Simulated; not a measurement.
# Al4Sr, r2SCAN: a self-consistent calculation at fixed positions

Program: an electronic-structure code (development build), plane waves with its own PAW datasets. The cell is strained, with displaced atoms. It was generated, and needn't be a real material.

## Input

Lengths are in Å, energies in eV and positions fractional. Keys for the starting density, mixing and convergence are left out.

```yaml
crystal:
  lattice:
    - [0.10982, 4.478627, -0.124645]
    - [4.494405, 0.10982, 0.032475]
    - [2.261601, 2.449716, -5.37817]
  atoms:
    - { symbol: Al, position: [0.743096, 0.249327, 0.504952] }
    - { symbol: Al, position: [0.25663, 0.751688, 0.49257] }
    - { symbol: Al, position: [0.395181, 0.393479, 0.220291] }
    - { symbol: Al, position: [0.60823, 0.608431, 0.791451] }
    - { symbol: Sr, position: [0.007395, 0.999982, 0.998139] }
kpoints:
  mp_grid: { grid: [5, 4, 4], shift: [0.0, 0.0, 0.0] }
magnetization:
  spin_polarized: false
scf:
  occupations: { method: gaussian, width: 0.1011 }
  lower_state_search: "off"
hamiltonian:
  pseudopotentials: { kind: paw }
  xc: r2scan
basis:
  ecutwfc: 500
```

## Result

- Free energy: -5717.5741 eV per cell, -1143.5148 eV per atom (its zero depends on the PAW datasets)
- Energy extrapolated to zero smearing: -5717.5705 eV per cell
- Valence electrons: 22
- k-points at the start of the run: 42
- Spin: not polarised

Electrons near each atom are the smooth valence density's integral over a sphere (radii in Å: Al 1.40, Sr 1.40). The spheres may overlap, only waves up to 11 Å⁻¹ are summed, and the values aren't ionic charges.

| Atom | Electrons |
|---|---|
| Al 1 | 2.03 |
| Al 2 | 2.03 |
| Al 3 | 2.30 |
| Al 4 | 2.27 |
| Sr 5 | 8.08 |

Long-wave Fourier components of the smooth valence density, as the integral over the cell of the density times exp(-iG·r), in electrons:

| h k l | d, Å | Re | Im |
|---|---|---|---|
| 0 0 1 | 5.325 | 4.64 | 0.03 |
| 1 0 1 | 4.208 | 4.23 | -0.12 |
| 0 1 0 | 4.162 | 4.24 | 0.01 |
| 0 1 1 | 4.112 | 4.29 | 0.17 |
| 1 0 0 | 4.039 | 4.07 | -0.27 |
| 1 1 1 | 3.249 | 5.05 | -0.27 |
| 1 -1 0 | 3.092 | 4.72 | -0.23 |
| 1 0 2 | 2.861 | 4.76 | -0.13 |
| 1 1 2 | 2.811 | 5.16 | -0.11 |
| 0 1 -1 | 2.808 | 4.54 | -0.05 |
| 0 1 2 | 2.762 | 4.40 | 0.07 |
| 1 1 0 | 2.738 | 4.80 | -0.18 |
| 1 -1 1 | 2.736 | 4.85 | -0.15 |
| 1 0 -1 | 2.705 | 4.31 | -0.24 |

This state isn't known to be the ground state.
